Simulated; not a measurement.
# ZnGeLi2, a composed functional: a self-consistent calculation at fixed positions

Program: an electronic-structure code (development build), plane waves with its own PAW datasets. The cell matches entry 1528672 of the Crystallography Open Database, at 1.031 times its volume per atom.

## Input

Lengths are in Å, energies in eV and positions fractional. Keys for the starting density, mixing and convergence are left out.

```yaml
crystal:
  lattice:
    - [0.0, 3.08836, 3.08836]
    - [3.08836, 0.0, 3.08836]
    - [3.08836, 3.08836, 0.0]
  atoms:
    - { symbol: Zn, position: [0.75, 0.75, 0.75] }
    - { symbol: Ge, position: [0.5, 0.5, 0.5] }
    - { symbol: Li, position: [0.0, 0.0, 0.0] }
    - { symbol: Li, position: [0.25, 0.25, 0.25] }
kpoints:
  mp_grid: { grid: [5, 5, 5], shift: [0.0, 0.0, 0.0] }
magnetization:
  spin_polarized: false
scf:
  occupations: { method: fermi_dirac }
  lower_state_search: "off"
hamiltonian:
  pseudopotentials: { kind: paw }
  xc: { exchange: r2scan, correlation: pbesol }
basis:
  ecutwfc: 500
```

## Result

- Free energy: -8051.3698 eV per cell, -2012.8425 eV per atom (its zero depends on the PAW datasets)
- Energy extrapolated to zero smearing: -8051.3687 eV per cell
- Valence electrons: 32
- k-points at the start of the run: 10
- Spin: not polarised

Electrons near each atom are the smooth valence density's integral over a sphere (radii in Å: Zn 1.40, Ge 1.40, Li 1.40). The spheres may overlap, only waves up to 11 Å⁻¹ are summed, and the values aren't ionic charges.

| Atom | Electrons |
|---|---|
| Zn 1 | 11.26 |
| Ge 2 | 13.06 |
| Li 3 | 2.67 |
| Li 4 | 2.75 |

Long-wave Fourier components of the smooth valence density, as the integral over the cell of the density times exp(-iG·r), in electrons:

| h k l | d, Å | Re | Im |
|---|---|---|---|
| 0 0 1 | 3.566 | -8.70 | 7.20 |
| 0 1 0 | 3.566 | -8.70 | 7.20 |
| 1 0 0 | 3.566 | -8.70 | 7.20 |
| 1 1 1 | 3.566 | -8.70 | -7.20 |
| 0 1 1 | 3.088 | 1.30 | 0.00 |
| 1 0 1 | 3.088 | 1.30 | 0.00 |
| 1 1 0 | 3.088 | 1.30 | 0.00 |
| 1 2 1 | 2.184 | 17.7 | 0.00 |
| 2 1 1 | 2.184 | 17.7 | 0.00 |
| 0 1 -1 | 2.184 | 17.7 | 0.00 |
| 1 0 -1 | 2.184 | 17.7 | 0.00 |
| 1 1 2 | 2.184 | 17.7 | 0.00 |
| 1 -1 0 | 2.184 | 17.7 | 0.00 |
| 0 1 2 | 1.862 | -5.35 | -4.55 |

This state isn't known to be the ground state.
